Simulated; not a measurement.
# SmTl3, a composed functional: a self-consistent calculation at fixed positions

Program: an electronic-structure code (development build), plane waves with its own PAW datasets. The cell is a known structure type with other elements put in, then strained and with its atoms displaced. It was generated, and needn't be a real material.

## Input

Lengths are in Å, energies in eV and positions fractional. Keys for the starting density, mixing and convergence are left out.

```yaml
crystal:
  lattice:
    - [4.567552, 0.018263, -0.034945]
    - [0.018263, 4.571248, 0.071636]
    - [-0.034945, 0.071636, 4.641225]
  atoms:
    - { symbol: Sm, position: [0.969971, 0.974784, 0.044081] }
    - { symbol: Tl, position: [0.033078, 0.437255, 0.538109] }
    - { symbol: Tl, position: [0.512746, 0.00209, 0.532905] }
    - { symbol: Tl, position: [0.515332, 0.495445, 0.021358] }
kpoints:
  mp_grid: { grid: [4, 4, 4], shift: [0.0, 0.5, 0.0] }
magnetization:
  spin_polarized: false
scf:
  occupations: { method: gaussian, width: 0.0812 }
  lower_state_search: "off"
hamiltonian:
  pseudopotentials: { kind: paw }
  xc: { exchange: { rpbe: 0.74, pbe: 0.26 }, correlation: lda }
basis:
  ecutwfc: 420
```

## Result

- Free energy: -42971.4122 eV per cell, -10742.8531 eV per atom (its zero depends on the PAW datasets)
- Energy extrapolated to zero smearing: -42971.4064 eV per cell
- Valence electrons: 55
- k-points at the start of the run: 32
- Spin: not polarised

Electrons near each atom are the smooth valence density's integral over a sphere (radii in Å: Sm 1.40, Tl 1.40). The spheres may overlap, only waves up to 11 Å⁻¹ are summed, and the values aren't ionic charges.

| Atom | Electrons |
|---|---|
| Sm 1 | 13.85 |
| Tl 2 | 11.47 |
| Tl 3 | 11.48 |
| Tl 4 | 11.47 |

Long-wave Fourier components of the smooth valence density, as its integral over the cell times exp(-iG·r), in electrons:

| h k l | d, Å | Re | Im |
|---|---|---|---|
| 0 0 1 | 4.639 | 2.17 | -0.27 |
| 0 1 0 | 4.569 | 2.81 | -2.23 |
| 1 0 0 | 4.567 | 1.86 | 1.96 |
| 0 1 1 | 3.307 | 1.87 | 2.53 |
| 1 0 -1 | 3.280 | 0.73 | 4.67 |
| 1 1 0 | 3.244 | 1.35 | 1.96 |
| 1 0 1 | 3.230 | 2.36 | 2.04 |
| 1 -1 0 | 3.217 | 3.01 | 4.11 |
| 0 1 -1 | 3.206 | -0.32 | 5.63 |
| 1 -1 -1 | 2.685 | 25.1 | 1.08 |
| 1 1 1 | 2.672 | 25.4 | -2.79 |
| 1 1 -1 | 2.644 | 23.4 | 7.95 |
| 1 -1 1 | 2.604 | 22.4 | -9.23 |
| 0 0 2 | 2.320 | 19.1 | -8.92 |

A later search on this cell and these settings reached a state 10 meV per atom lower, so the state above isn't the ground state.
